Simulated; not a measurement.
# Ru2B2Ce, PBE: a self-consistent calculation at fixed positions

Program: an electronic-structure code (development build), plane waves with its own PAW datasets. The cell is a known structure type with other elements put in, then strained and with its atoms displaced. It was generated, and needn't be a real material.

## Input

Lengths are in Å, energies in eV and positions fractional. Keys for the starting density, mixing and convergence are left out.

```yaml
crystal:
  lattice:
    - [-0.079624, 3.790771, -0.000746]
    - [3.885536, -0.079624, 0.098498]
    - [1.787701, 1.856446, -4.302246]
  atoms:
    - { symbol: Ru, position: [0.749752, 0.236239, 0.498506] }
    - { symbol: Ru, position: [0.251833, 0.757779, 0.502084] }
    - { symbol: B, position: [0.363727, 0.373576, 0.275154] }
    - { symbol: B, position: [0.626878, 0.627951, 0.744997] }
    - { symbol: Ce, position: [0.988378, 0.999667, 0.002707] }
kpoints:
  mp_grid: { grid: [5, 5, 4], shift: [0.0, 0.5, 0.5] }
magnetization:
  spin_polarized: true
scf:
  occupations: { method: fermi_dirac }
hamiltonian:
  pseudopotentials: { kind: paw }
  xc: pbe
basis:
  ecutwfc: 420
```

## Result

- Free energy: -18646.5299 eV per cell, -3729.3060 eV per atom (its zero depends on the PAW datasets)
- Energy extrapolated to zero smearing: -18646.4685 eV per cell
- Valence electrons: 50
- k-points at the start of the run: 50
- Spin: collinear, with every site's spin moment under 0.01 μB

Electrons near each atom are the smooth valence density's integral over a sphere (radii in Å: Ru 1.40, B 1.15, Ce 1.40). The spheres may overlap, only waves up to 11 Å⁻¹ are summed, and the values aren't ionic charges.

| Atom | Electrons |
|---|---|
| Ru 1 | 15.79 |
| Ru 2 | 15.79 |
| B 3 | 3.07 |
| B 4 | 2.97 |
| Ce 5 | 9.61 |

Long-wave Fourier components of the smooth valence density, as its integral over the cell times exp(-iG·r), in electrons:

| h k l | d, Å | Re | Im |
|---|---|---|---|
| 0 0 1 | 4.347 | -17.9 | -0.06 |
| 0 1 0 | 3.613 | 5.10 | 0.05 |
| 0 1 1 | 3.476 | 1.84 | 0.04 |
| 1 0 0 | 3.474 | 3.31 | 0.36 |
| 1 0 1 | 3.471 | 3.87 | 0.40 |
| 1 -1 0 | 2.768 | -11.5 | 0.81 |
| 1 1 1 | 2.656 | -11.2 | -0.09 |
| 0 1 -1 | 2.381 | 3.24 | 0.11 |
| 1 -1 1 | 2.374 | 17.5 | -0.25 |
| 1 1 0 | 2.304 | 16.6 | 0.39 |
| 1 0 -1 | 2.303 | 3.64 | 0.34 |
| 1 0 2 | 2.300 | 3.30 | -0.02 |
| 1 -1 -1 | 2.298 | 16.5 | -0.11 |
| 0 1 2 | 2.266 | 4.82 | -0.22 |

This state isn't known to be the ground state. An open f shell has many self-consistent states, and a run often ends in a higher one.
